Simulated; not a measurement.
# GdGa, a composed functional: a self-consistent calculation at fixed positions

Program: an electronic-structure code (development build), plane waves with its own PAW datasets. The cell is a known structure type with other elements put in, at an estimated volume. It was generated, and needn't be a real material.

## Input

Lengths are in Å, energies in eV and positions fractional. Keys for the starting density, mixing and convergence are left out.

```yaml
crystal:
  lattice:
    - [0.0, 2.712027, 2.712027]
    - [2.712027, 0.0, 2.712027]
    - [2.712027, 2.712027, 0.0]
  atoms:
    - { symbol: Gd, position: [0.0, 0.0, 0.0] }
    - { symbol: Ga, position: [0.5, 0.5, 0.5] }
kpoints:
  mp_grid: { grid: [4, 4, 4], shift: [0, 0, 0] }
magnetization:
  spin_polarized: false
scf:
  occupations: { method: fermi_dirac }
hamiltonian:
  pseudopotentials: { kind: paw }
  xc: { exchange: pbesol, correlation: pbesol, exx: { coeff: 0.236 } }
basis:
  ecutwfc: 420
```

## Result

The hybrid ran on the mesh above. Its free energy and density were then corrected to a 6×6×6 mesh, by adding the change that a PBEsol run showed between the two meshes.

- Free energy: -13000.0387 eV per cell, -6500.0193 eV per atom (its zero depends on the PAW datasets)
- Valence electrons: 31
- Spin: not polarised

Electrons near each atom are the smooth valence density's integral over a sphere (radii in Å: Gd 1.40, Ga 1.40). The spheres may overlap, only waves up to 11 Å⁻¹ are summed, and the values aren't ionic charges.

| Atom | Electrons |
|---|---|
| Gd 1 | 16.22 |
| Ga 2 | 12.28 |

Long-wave Fourier components of the smooth valence density, as its integral over the cell times exp(-iG·r), in electrons:

| h k l | d, Å | Re | Im |
|---|---|---|---|
| 0 0 1 | 3.132 | 1.68 | 0.00 |
| 0 1 0 | 3.132 | 1.66 | 0.00 |
| 1 0 0 | 3.132 | 1.66 | 0.00 |
| 1 1 1 | 3.132 | 1.68 | 0.00 |
| 0 1 1 | 2.712 | 18.1 | 0.00 |
| 1 0 1 | 2.712 | 18.1 | 0.00 |
| 1 1 0 | 2.712 | 18.1 | 0.00 |
| 0 1 -1 | 1.918 | 12.9 | 0.00 |
| 1 0 -1 | 1.918 | 12.9 | 0.00 |
| 1 1 2 | 1.918 | 12.9 | 0.00 |
| 1 2 1 | 1.918 | 12.9 | 0.00 |
| 1 -1 0 | 1.918 | 12.9 | 0.00 |
| 2 1 1 | 1.918 | 12.9 | 0.00 |
| 0 1 2 | 1.635 | -1.25 | 0.00 |

A later search on this cell and these settings reached a lower state, so the state above isn't the ground state.
